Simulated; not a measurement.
# Br8Sm2PdHg2, LDA: a self-consistent calculation at fixed positions

Program: an electronic-structure code (development build), plane waves with its own PAW datasets. The cell is a known structure type with other elements put in, at an estimated volume. It was generated, and needn't be a real material.

## Input

Lengths are in Å, energies in eV and positions fractional. Keys for the starting density, mixing and convergence are left out.

```yaml
crystal:
  lattice:
    - [5.932113, 3.513933, 0.0]
    - [5.932113, -3.513933, 0.0]
    - [3.37019, 0.0, -9.612989]
  atoms:
    - { symbol: Br, position: [0.9177, 0.9177, 0.695] }
    - { symbol: Br, position: [0.0823, 0.0823, 0.305] }
    - { symbol: Sm, position: [0.3982, 0.3982, 0.8356] }
    - { symbol: Sm, position: [0.6018, 0.6018, 0.1644] }
    - { symbol: Pd, position: [0.0, 0.0, 0.0] }
    - { symbol: Br, position: [0.3494, 0.3494, 0.494] }
    - { symbol: Br, position: [0.6506, 0.6506, 0.506] }
    - { symbol: Hg, position: [0.134, 0.134, 0.5993] }
    - { symbol: Hg, position: [0.866, 0.866, 0.4007] }
    - { symbol: Br, position: [0.8965, 0.3759, 0.8711] }
    - { symbol: Br, position: [0.6241, 0.1035, 0.1289] }
    - { symbol: Br, position: [0.1035, 0.6241, 0.1289] }
    - { symbol: Br, position: [0.3759, 0.8965, 0.8711] }
kpoints:
  mp_grid: { grid: [3, 3, 2], shift: [0.0, 0.0, 0.5] }
magnetization:
  spin_polarized: false
scf:
  occupations: { method: fermi_dirac }
  lower_state_search: "off"
hamiltonian:
  pseudopotentials: { kind: paw }
  xc: lda
basis:
  ecutwfc: 420
```

## Result

- Free energy: -71537.1375 eV per cell, -5502.8567 eV per atom (its zero depends on the PAW datasets)
- Energy extrapolated to zero smearing: -71536.1268 eV per cell
- Valence electrons: 146
- k-points at the start of the run: 6
- Spin: not polarised

Electrons near each atom are the smooth valence density's integral over a sphere (radii in Å: Br 1.40, Sm 1.40, Pd 1.40, Hg 1.40). The spheres may overlap, only waves up to 11 Å⁻¹ are summed, and the values aren't ionic charges.

| Atom | Electrons |
|---|---|
| Br 1 | 6.09 |
| Br 2 | 6.09 |
| Sm 3 | 13.57 |
| Sm 4 | 13.57 |
| Pd 5 | 17.56 |
| Br 6 | 6.09 |
| Br 7 | 6.09 |
| Hg 8 | 18.65 |
| Hg 9 | 18.65 |
| Br 10 | 6.14 |
| Br 11 | 6.14 |
| Br 12 | 6.14 |
| Br 13 | 6.14 |

Long-wave Fourier components of the smooth valence density, as its integral over the cell times exp(-iG·r), in electrons:

| h k l | d, Å | Re | Im |
|---|---|---|---|
| 0 0 1 | 9.613 | 1.97 | 0.00 |
| 0 1 0 | 5.952 | 22.5 | 0.00 |
| 1 0 0 | 5.952 | 22.5 | 0.00 |
| 1 1 1 | 5.732 | 28.5 | 0.00 |
| 1 1 0 | 5.598 | 18.2 | 0.00 |
| 0 1 1 | 5.513 | 13.8 | 0.00 |
| 1 0 1 | 5.513 | 13.8 | 0.00 |
| 0 0 2 | 4.806 | 15.4 | 0.00 |
| 0 1 -1 | 4.704 | -30.9 | 0.00 |
| 1 0 -1 | 4.704 | -30.9 | 0.00 |
| 1 1 2 | 4.445 | -22.3 | 0.00 |
| 1 1 -1 | 4.263 | 14.5 | 0.00 |
| 0 1 2 | 4.109 | 12.0 | 0.00 |
| 1 0 2 | 4.109 | 12.0 | 0.00 |

This state isn't known to be the ground state.
